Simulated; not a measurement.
# Y2Ge2K2S8, BLYP: a self-consistent calculation at fixed positions

Program: an electronic-structure code (development build), plane waves with its own PAW datasets. The cell is a known structure type with other elements put in, at an estimated volume, with no exact symmetry. It was generated, and needn't be a real material.

## Input

Lengths are in Å, energies in eV and positions fractional. Keys for the starting density, mixing and convergence are left out.

```yaml
crystal:
  lattice:
    - [6.29459792, 0.15632582, 0.0550157]
    - [0.16150573, 6.56946952, 0.06170246]
    - [-2.54575026, 0.01110531, 8.23592094]
  atoms:
    - { symbol: "Y", position: [0.229878, 0.467421, 0.551336] }
    - { symbol: "Y", position: [0.77854, 0.983938, 0.450259] }
    - { symbol: Ge, position: [0.784646, 0.521617, 0.681372] }
    - { symbol: Ge, position: [0.213297, 0.014991, 0.326123] }
    - { symbol: K, position: [0.276467, 0.504761, 0.069947] }
    - { symbol: K, position: [0.730307, 0.002093, 0.927598] }
    - { symbol: S, position: [0.5876, 0.516117, 0.844145] }
    - { symbol: S, position: [0.414027, 0.027667, 0.1495] }
    - { symbol: S, position: [0.033792, 0.759396, 0.715521] }
    - { symbol: S, position: [0.978893, 0.25624, 0.279895] }
    - { symbol: S, position: [0.998998, 0.235954, 0.708323] }
    - { symbol: S, position: [0.017856, 0.741599, 0.298462] }
    - { symbol: S, position: [0.557508, 0.581354, 0.42348] }
    - { symbol: S, position: [0.435352, 0.067061, 0.574319] }
kpoints:
  mp_grid: { grid: [3, 3, 2], shift: [0.0, 0.5, 0.0] }
magnetization:
  spin_polarized: false
scf:
  occupations: { method: fermi_dirac }
  lower_state_search: "off"
hamiltonian:
  pseudopotentials: { kind: paw }
  xc: blyp
basis:
  ecutwfc: 420
```

## Result

- Free energy: -26689.9504 eV per cell, -1906.4250 eV per atom (its zero depends on the PAW datasets)
- Energy extrapolated to zero smearing: -26689.9504 eV per cell
- Valence electrons: 116
- k-points at the start of the run: 10
- Spin: not polarised

Electrons near each atom are the smooth valence density's integral over a sphere (radii in Å: Y 1.40, Ge 1.40, K 1.40, S 1.32). The spheres may overlap, only waves up to 11 Å⁻¹ are summed, and the values aren't ionic charges.

| Atom | Electrons |
|---|---|
| Y 1 | 8.81 |
| Y 2 | 8.81 |
| Ge 3 | 13.48 |
| Ge 4 | 13.63 |
| K 5 | 7.82 |
| K 6 | 7.83 |
| S 7 | 5.44 |
| S 8 | 5.35 |
| S 9 | 5.44 |
| S 10 | 5.56 |
| S 11 | 5.44 |
| S 12 | 5.47 |
| S 13 | 5.39 |
| S 14 | 5.46 |

Long-wave Fourier components of the smooth valence density, as the integral over the cell of the density times exp(-iG·r), in electrons:

| h k l | d, Å | Re | Im |
|---|---|---|---|
| 0 0 1 | 8.257 | -23.8 | 0.55 |
| 0 1 0 | 6.563 | 0.66 | -0.23 |
| 1 0 0 | 6.024 | 7.85 | -1.08 |
| 1 0 -1 | 5.710 | 15.7 | 0.94 |
| 0 1 1 | 5.183 | -1.70 | -23.0 |
| 0 1 -1 | 5.093 | 0.10 | 22.7 |
| 1 1 0 | 4.559 | -3.65 | -2.00 |
| 1 1 -1 | 4.390 | 4.54 | 11.0 |
| 1 -1 0 | 4.326 | 5.48 | -1.80 |
| 1 0 1 | 4.312 | -29.2 | 0.76 |
| 1 -1 -1 | 4.230 | -5.68 | 9.29 |
| 0 0 2 | 4.128 | -6.53 | 0.65 |
| 1 0 -2 | 3.980 | -10.7 | -1.36 |
| 1 1 1 | 3.684 | 2.33 | 4.71 |

This state isn't known to be the ground state.
